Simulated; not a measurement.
# PtV3, ωPBEh: a self-consistent calculation at fixed positions

Program: an electronic-structure code (development build), plane waves with its own PAW datasets. The cell matches entry 2310268 of the Crystallography Open Database, at 1.026 times its volume per atom.

## Input

Lengths are in Å, energies in eV and positions fractional. Keys for the starting density, mixing and convergence are left out.

```yaml
crystal:
  lattice:
    - [3.95120182, 0.0, 0.0]
    - [0.0, 3.95120182, 0.0]
    - [0.0, 0.0, 3.95120182]
  atoms:
    - { symbol: Pt, position: [0.0, 0.0, 0.0], spin: 0.0 }
    - { symbol: V, position: [0.0, 0.5, 0.5], spin: 2.0 }
    - { symbol: V, position: [0.5, 0.0, 0.5], spin: -2.0 }
    - { symbol: V, position: [0.5, 0.5, 0.0], spin: 2.0 }
kpoints:
  mp_grid: { grid: [5, 5, 5], shift: [0, 0, 0] }
magnetization:
  spin_polarized: true
scf:
  occupations: { method: fermi_dirac }
hamiltonian:
  pseudopotentials: { kind: paw }
  xc: wpbeh
basis:
  ecutwfc: 420
```

## Result

- Free energy: -21251.1310 eV per cell, -5312.7828 eV per atom (its zero depends on the PAW datasets)
- Energy extrapolated to zero smearing: -21251.0987 eV per cell
- Valence electrons: 57
- k-points at the start of the run: 18
- Spin: collinear
- Total spin moment of the cell: about 3.1 μB

Electrons near each atom are the smooth valence density's integral over a sphere (radii in Å: Pt 1.40, V 1.40). The spheres may overlap, only waves up to 11 Å⁻¹ are summed, and the values aren't ionic charges. The spin moments are the program's own, from other spheres that don't overlap.

| Atom | Electrons | Spin moment, μB |
|---|---|---|
| Pt 1 | 17.18 | 0.15 |
| V 2 | 12.15 | 2.19 |
| V 3 | 12.13 | -1.82 |
| V 4 | 12.15 | 2.19 |

Long-wave Fourier components of the smooth valence density, as its integral over the cell times exp(-iG·r), in electrons:

| h k l | d, Å | Re | Im |
|---|---|---|---|
| 0 0 1 | 3.951 | 3.49 | 0.00 |
| 0 1 0 | 3.951 | 3.49 | 0.00 |
| 1 0 0 | 3.951 | 3.49 | 0.00 |
| 0 1 1 | 2.794 | 2.30 | 0.00 |
| 0 1 -1 | 2.794 | 2.30 | 0.00 |
| 1 0 1 | 2.794 | 2.25 | 0.00 |
| 1 0 -1 | 2.794 | 2.25 | 0.00 |
| 1 1 0 | 2.794 | 2.30 | 0.00 |
| 1 -1 0 | 2.794 | 2.30 | 0.00 |
| 1 1 1 | 2.281 | 27.4 | 0.00 |
| 1 1 -1 | 2.281 | 27.4 | 0.00 |
| 1 -1 1 | 2.281 | 27.4 | 0.00 |
| 1 -1 -1 | 2.281 | 27.4 | 0.00 |
| 0 0 2 | 1.976 | 23.2 | 0.00 |

This state isn't known to be the ground state.
